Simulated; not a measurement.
# NEr3In, PBE: a self-consistent calculation at fixed positions

Program: an electronic-structure code (development build), plane waves with its own PAW datasets. The cell is a slab in vacuum. It was generated, and needn't be a real material.

## Input

Lengths are in Å, energies in eV and positions fractional. Keys for the starting density, mixing and convergence are left out.

```yaml
crystal:
  lattice:
    - [4.781685, 0.0, 0.0]
    - [-0.059453, 6.777455, 0.0]
    - [0.0, 0.0, 18.75447292]
  atoms:
    - { symbol: "N", position: [0.457776, 0.392038, 0.45322521] }
    - { symbol: Er, position: [0.001079, 0.400984, 0.45939047] }
    - { symbol: Er, position: [0.537714, 0.632264, 0.54677479] }
    - { symbol: Er, position: [0.526167, 0.144966, 0.54275653] }
    - { symbol: In, position: [0.979535, 0.885902, 0.46239427] }
kpoints:
  mp_grid: { grid: [4, 3, 1], shift: [0.0, 0.5, 0.0] }
magnetization:
  spin_polarized: false
scf:
  occupations: { method: gaussian, width: 0.2242 }
  lower_state_search: "off"
hamiltonian:
  pseudopotentials: { kind: paw }
  xc: pbe
efield:
  axis: 3
  dipole_correction: true
basis:
  ecutwfc: 420
```

## Result

- Free energy: -42239.3653 eV per cell, -8447.8731 eV per atom (its zero depends on the PAW datasets)
- Energy extrapolated to zero smearing: -42238.6713 eV per cell
- Valence electrons: 84
- k-points at the start of the run: 7
- Spin: not polarised

Electrons near each atom are the smooth valence density's integral over a sphere (radii in Å: N 1.02, Er 1.40, In 1.40). The spheres may overlap, only waves up to 11 Å⁻¹ are summed, and the values aren't ionic charges.

| Atom | Electrons |
|---|---|
| N 1 | 4.68 |
| Er 2 | 20.08 |
| Er 3 | 20.03 |
| Er 4 | 20.02 |
| In 5 | 11.42 |

Long-wave Fourier components of the smooth valence density, as its integral over the cell times exp(-iG·r), in electrons:

| h k l | d, Å | Re | Im |
|---|---|---|---|
| 0 0 1 | 18.755 | -79.9 | 2.08 |
| 0 0 2 | 9.377 | 68.4 | -3.69 |
| 0 1 0 | 6.777 | -12.4 | -8.01 |
| 0 1 1 | 6.374 | 9.65 | 10.1 |
| 0 1 -1 | 6.374 | 13.8 | 5.32 |
| 0 0 3 | 6.252 | -51.8 | 4.62 |
| 0 1 2 | 5.493 | -6.01 | -11.5 |
| 0 1 -2 | 5.493 | -13.7 | -2.31 |
| 1 0 0 | 4.782 | -11.6 | 7.21 |
| 0 0 4 | 4.689 | 33.0 | -4.87 |
| 1 0 1 | 4.633 | 8.71 | -21.9 |
| 1 0 -1 | 4.633 | 12.8 | 8.13 |
| 0 1 3 | 4.595 | 2.00 | 12.1 |
| 0 1 -3 | 4.595 | 12.1 | -0.71 |

This state isn't known to be the ground state.
